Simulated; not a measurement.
# Cl, HSE06: a self-consistent calculation at fixed positions

Program: an electronic-structure code (development build), plane waves with its own PAW datasets. The system is an isolated atom, molecule or cluster in a periodic box.

## Input

Lengths are in Å, energies in eV and positions fractional. Keys for the starting density, mixing and convergence are left out.

```yaml
crystal:
  lattice:
    - [7.086287, 0.0, 0.0]
    - [0.0, 7.086287, 0.0]
    - [0.0, 0.0, 7.086287]
  atoms:
    - { symbol: Cl, position: [0.5, 0.5, 0.5], spin: 1.0 }
kpoints:
  mp_grid: { grid: [1, 1, 1], shift: [0, 0, 0] }
magnetization:
  spin_polarized: true
scf:
  occupations: { method: gaussian, width: 0.0251 }
hamiltonian:
  pseudopotentials: { kind: paw }
  xc: hse06
basis:
  ecutwfc: 420
```

## Result

- Free energy: -1078.7478 eV per cell, -1078.7478 eV per atom (its zero depends on the PAW datasets)
- Valence electrons: 7
- Spin: collinear
- Total spin moment of the cell: about 1.0 μB

Electrons near each atom are the smooth valence density's integral over a sphere (radii in Å: Cl 1.28). The spheres may overlap, only waves up to 11 Å⁻¹ are summed, and the values aren't ionic charges. The spin moments are the program's own, from other spheres that don't overlap.

| Atom | Electrons | Spin moment, μB |
|---|---|---|
| Cl 1 | 5.83 | 1.00 |

Long-wave Fourier components of the smooth valence density, as its integral over the cell times exp(-iG·r), in electrons:

| h k l | d, Å | Re | Im |
|---|---|---|---|
| 0 0 1 | 7.086 | -6.12 | 0.00 |
| 0 1 0 | 7.086 | -6.11 | 0.00 |
| 1 0 0 | 7.086 | -6.14 | 0.00 |
| 0 1 1 | 5.011 | 5.28 | 0.00 |
| 0 1 -1 | 5.011 | 5.43 | 0.00 |
| 1 0 1 | 5.011 | 5.47 | 0.00 |
| 1 0 -1 | 5.011 | 5.29 | 0.00 |
| 1 1 0 | 5.011 | 5.29 | 0.00 |
| 1 -1 0 | 5.011 | 5.47 | 0.00 |
| 1 1 1 | 4.091 | -4.65 | 0.00 |
| 1 1 -1 | 4.091 | -4.62 | 0.00 |
| 1 -1 1 | 4.091 | -4.94 | 0.00 |
| 1 -1 -1 | 4.091 | -4.65 | 0.00 |
| 0 0 2 | 3.543 | 4.13 | 0.00 |

This state isn't known to be the ground state.
